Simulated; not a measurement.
# SRb, a composed functional: a self-consistent calculation at fixed positions

Program: an electronic-structure code (development build), plane waves with its own PAW datasets. The system is an isolated atom, molecule or cluster in a periodic box.

## Input

Lengths are in Å, energies in eV and positions fractional. Keys for the starting density, mixing and convergence are left out.

```yaml
crystal:
  lattice:
    - [13.144832, 0.0, 0.0]
    - [0.0, 10.514189, 0.0]
    - [0.0, 0.0, 12.208683]
  atoms:
    - { symbol: S, position: [0.84588, 0.502656, 0.759962] }
    - { symbol: Rb, position: [0.99171, 0.612854, 0.024535] }
kpoints:
  mp_grid: { grid: [1, 1, 1], shift: [0.0, 0.0, 0.0] }
magnetization:
  spin_polarized: false
scf:
  occupations: { method: fermi_dirac }
  lower_state_search: "off"
hamiltonian:
  pseudopotentials: { kind: paw }
  xc: { exchange: r2scan, correlation: pbesol }
basis:
  ecutwfc: 500
```

## Result

- Free energy: -4191.3140 eV per cell, -2095.6570 eV per atom (its zero depends on the PAW datasets)
- Energy extrapolated to zero smearing: -4191.1861 eV per cell
- Valence electrons: 15
- k-points at the start of the run: 1
- Spin: not polarised

Electrons near each atom are the smooth valence density's integral over a sphere (radii in Å: S 1.32, Rb 1.40). The spheres may overlap, only waves up to 11 Å⁻¹ are summed, and the values aren't ionic charges.

| Atom | Electrons |
|---|---|
| S 1 | 4.96 |
| Rb 2 | 7.43 |

Long-wave Fourier components of the smooth valence density, as its integral over the cell times exp(-iG·r), in electrons:

| h k l | d, Å | Re | Im |
|---|---|---|---|
| 1 0 0 | 13.145 | 11.5 | 5.75 |
| 0 0 1 | 12.209 | 8.17 | 5.24 |
| 0 1 0 | 10.514 | -12.1 | 5.13 |
| 1 0 1 | 8.945 | 2.77 | 3.09 |
| 1 0 -1 | 8.945 | 12.6 | -1.57 |
| 1 1 0 | 8.211 | -9.39 | -0.28 |
| 1 -1 0 | 8.211 | -8.69 | -10.1 |
| 0 1 1 | 7.967 | -5.36 | -0.27 |
| 0 1 -1 | 7.967 | -6.58 | 9.80 |
| 1 1 1 | 6.813 | -0.67 | 1.55 |
| 1 1 -1 | 6.813 | -11.0 | 6.40 |
| 1 -1 1 | 6.813 | -1.45 | -7.50 |
| 1 -1 -1 | 6.813 | -9.22 | -2.90 |
| 2 0 0 | 6.572 | 5.12 | 5.89 |

This state isn't known to be the ground state.
